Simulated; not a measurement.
# IrAuSb, a composed functional: a self-consistent calculation at fixed positions

Program: an electronic-structure code (development build), plane waves with its own PAW datasets. The cell is a known structure type with other elements put in, then strained and with its atoms displaced. It was generated, and needn't be a real material.

## Input

Lengths are in Å, energies in eV and positions fractional. Keys for the starting density, mixing and convergence are left out.

```yaml
crystal:
  lattice:
    - [0.013898, 3.14334, 3.136455]
    - [3.139617, 0.019661, 3.130692]
    - [3.151612, 3.149572, 0.007666]
  atoms:
    - { symbol: Ir, position: [0.507348, 0.504063, 0.481728] }
    - { symbol: Au, position: [0.279735, 0.252329, 0.264056] }
    - { symbol: Sb, position: [0.000819, 0.011773, 0.962972] }
kpoints:
  mp_grid: { grid: [5, 5, 5], shift: [0.5, 0.5, 0.0] }
magnetization:
  spin_polarized: false
scf:
  occupations: { method: fermi_dirac }
  lower_state_search: "off"
hamiltonian:
  pseudopotentials: { kind: paw }
  xc: { exchange: slater, correlation: pbe }
basis:
  ecutwfc: 420
```

## Result

- Free energy: -30621.4967 eV per cell, -10207.1656 eV per atom (its zero depends on the PAW datasets)
- Energy extrapolated to zero smearing: -30621.4498 eV per cell
- Valence electrons: 51
- k-points at the start of the run: 63
- Spin: not polarised

Electrons near each atom are the smooth valence density's integral over a sphere (radii in Å: Ir 1.40, Au 1.40, Sb 1.40). The spheres may overlap, only waves up to 11 Å⁻¹ are summed, and the values aren't ionic charges.

| Atom | Electrons |
|---|---|
| Ir 1 | 15.82 |
| Au 2 | 18.18 |
| Sb 3 | 13.10 |

Long-wave Fourier components of the smooth valence density, as its integral over the cell times exp(-iG·r), in electrons:

| h k l | d, Å | Re | Im |
|---|---|---|---|
| 1 1 1 | 3.636 | 2.18 | 13.9 |
| 0 0 1 | 3.624 | -2.94 | -12.3 |
| 1 0 0 | 3.615 | -4.02 | -12.7 |
| 0 1 0 | 3.606 | -1.76 | -13.8 |
| 0 1 1 | 3.139 | 7.26 | 3.61 |
| 1 0 1 | 3.136 | 7.54 | 6.06 |
| 1 1 0 | 3.130 | 7.52 | 0.96 |
| 1 1 2 | 2.228 | 20.5 | 0.48 |
| 2 1 1 | 2.220 | 20.6 | -2.85 |
| 1 2 1 | 2.217 | 21.2 | -1.83 |
| 1 0 -1 | 2.216 | 21.2 | -3.42 |
| 0 1 -1 | 2.211 | 21.1 | -2.30 |
| 1 -1 0 | 2.209 | 21.3 | -1.10 |
| 2 1 2 | 1.898 | -3.47 | -3.84 |

This state isn't known to be the ground state.
